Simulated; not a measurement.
# O6KAuGa4, PBE: a self-consistent calculation at fixed positions

Program: an electronic-structure code (development build), plane waves with its own PAW datasets. The cell is a known structure type with other elements put in, then strained and with its atoms displaced. It was generated, and needn't be a real material.

## Input

Lengths are in Å, energies in eV and positions fractional. Keys for the starting density, mixing and convergence are left out.

```yaml
crystal:
  lattice:
    - [5.077953, 0.009432, 0.004444]
    - [-2.530809, 4.362107, 0.005831]
    - [0.007515, 0.015722, 8.534786]
  atoms:
    - { symbol: O, position: [0.484571, 0.014867, 0.306476] }
    - { symbol: O, position: [0.518737, 0.50677, 0.324775] }
    - { symbol: O, position: [0.001948, 0.492368, 0.312007] }
    - { symbol: O, position: [0.981845, 0.47559, 0.688126] }
    - { symbol: O, position: [0.498665, 0.502286, 0.684383] }
    - { symbol: O, position: [0.516603, 0.003234, 0.678908] }
    - { symbol: K, position: [0.983936, 0.021055, 0.505939] }
    - { symbol: Au, position: [0.005401, 0.003219, 0.015601] }
    - { symbol: Ga, position: [0.348049, 0.684428, 0.195151] }
    - { symbol: Ga, position: [0.653004, 0.315656, 0.203387] }
    - { symbol: Ga, position: [0.359083, 0.673555, 0.794385] }
    - { symbol: Ga, position: [0.633779, 0.320107, 0.797031] }
kpoints:
  mp_grid: { grid: [4, 4, 2], shift: [0.5, 0.5, 0.5] }
magnetization:
  spin_polarized: false
scf:
  occupations: { method: fermi_dirac }
  lower_state_search: "off"
hamiltonian:
  pseudopotentials: { kind: paw }
  xc: pbe
basis:
  ecutwfc: 420
```

## Result

- Free energy: -33214.9705 eV per cell, -2767.9142 eV per atom (its zero depends on the PAW datasets)
- Energy extrapolated to zero smearing: -33214.8433 eV per cell
- Valence electrons: 116
- k-points at the start of the run: 16
- Spin: not polarised

Electrons near each atom are the smooth valence density's integral over a sphere (radii in Å: O 0.95, K 1.40, Au 1.40, Ga 1.40). The spheres may overlap, only waves up to 11 Å⁻¹ are summed, and the values aren't ionic charges.

| Atom | Electrons |
|---|---|
| O 1 | 5.91 |
| O 2 | 5.64 |
| O 3 | 5.66 |
| O 4 | 5.63 |
| O 5 | 5.88 |
| O 6 | 5.77 |
| K 7 | 7.83 |
| Au 8 | 17.60 |
| Ga 9 | 13.20 |
| Ga 10 | 14.17 |
| Ga 11 | 13.68 |
| Ga 12 | 13.83 |

Long-wave Fourier components of the smooth valence density, as its integral over the cell times exp(-iG·r), in electrons:

| h k l | d, Å | Re | Im |
|---|---|---|---|
| 0 0 1 | 8.535 | 9.88 | -1.26 |
| 1 0 0 | 4.397 | -14.9 | 1.02 |
| 1 -1 0 | 4.383 | -8.30 | 1.03 |
| 0 1 0 | 4.367 | -6.84 | -2.70 |
| 0 0 2 | 4.267 | -34.9 | -4.72 |
| 1 0 1 | 3.914 | 4.45 | -4.69 |
| 1 0 -1 | 3.903 | 5.54 | 0.75 |
| 1 -1 -1 | 3.899 | 7.83 | -2.75 |
| 1 -1 1 | 3.898 | 4.12 | 0.26 |
| 0 1 1 | 3.893 | 7.34 | -1.11 |
| 0 1 -1 | 3.882 | 6.81 | 3.61 |
| 1 0 2 | 3.067 | 40.7 | -3.21 |
| 1 -1 -2 | 3.058 | 35.1 | 1.63 |
| 0 1 2 | 3.058 | 36.0 | -3.19 |

This state isn't known to be the ground state.
